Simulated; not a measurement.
# BaNbO3, HSE06: a self-consistent calculation at fixed positions

Program: an electronic-structure code (development build), plane waves with its own PAW datasets. The cell is a known structure type with other elements put in, then strained and with its atoms displaced. It was generated, and needn't be a real material.

## Input

Lengths are in Å, energies in eV and positions fractional. Keys for the starting density, mixing and convergence are left out.

```yaml
crystal:
  lattice:
    - [3.965175, -0.032867, -0.043372]
    - [-0.032867, 4.114709, -0.006531]
    - [-0.043372, -0.006531, 4.179649]
  atoms:
    - { symbol: Ba, position: [0.920477, 0.071463, 0.986344] }
    - { symbol: Nb, position: [0.48911, 0.513648, 0.455499] }
    - { symbol: O, position: [0.542514, 0.446311, 0.004639] }
    - { symbol: O, position: [0.008738, 0.454722, 0.52256] }
    - { symbol: O, position: [0.462132, 0.032384, 0.569476] }
kpoints:
  mp_grid: { grid: [3, 3, 3], shift: [0, 0, 0] }
magnetization:
  spin_polarized: false
scf:
  occupations: { method: fermi_dirac, width: 0.1254 }
hamiltonian:
  pseudopotentials: { kind: paw }
  xc: hse06
basis:
  ecutwfc: 420
```

## Result

The hybrid ran on the mesh above. Its free energy and density were then corrected to a 5×5×4 mesh, by adding the change that a PBE run showed between the two meshes.

- Free energy: -12214.6097 eV per cell, -2442.9219 eV per atom (its zero depends on the PAW datasets)
- Valence electrons: 41
- k-points at the start of the run: 14
- Spin: not polarised

Electrons near each atom are the smooth valence density's integral over a sphere (radii in Å: Ba 1.40, Nb 1.40, O 0.95). The spheres may overlap, only waves up to 11 Å⁻¹ are summed, and the values aren't ionic charges.

| Atom | Electrons |
|---|---|
| Ba 1 | 7.61 |
| Nb 2 | 11.82 |
| O 3 | 5.85 |
| O 4 | 5.81 |
| O 5 | 5.75 |

Long-wave Fourier components of the smooth valence density, as the integral over the cell of the density times exp(-iG·r), in electrons:

| h k l | d, Å | Re | Im |
|---|---|---|---|
| 0 0 1 | 4.179 | -7.76 | 0.87 |
| 0 1 0 | 4.114 | -8.57 | -5.93 |
| 1 0 0 | 3.964 | -8.70 | 1.78 |
| 0 1 -1 | 2.937 | 4.58 | -4.84 |
| 0 1 1 | 2.927 | 5.95 | 2.08 |
| 1 0 -1 | 2.907 | 4.02 | 3.38 |
| 1 -1 0 | 2.878 | 3.64 | 0.60 |
| 1 0 1 | 2.846 | 4.30 | 5.15 |
| 1 1 0 | 2.832 | 5.05 | -0.78 |
| 1 -1 -1 | 2.385 | 5.67 | 2.27 |
| 1 1 -1 | 2.364 | 7.72 | 4.85 |
| 1 -1 1 | 2.356 | 6.59 | -4.40 |
| 1 1 1 | 2.325 | 7.91 | -2.02 |
| 0 0 2 | 2.090 | 13.2 | -1.22 |

This state isn't known to be the ground state.
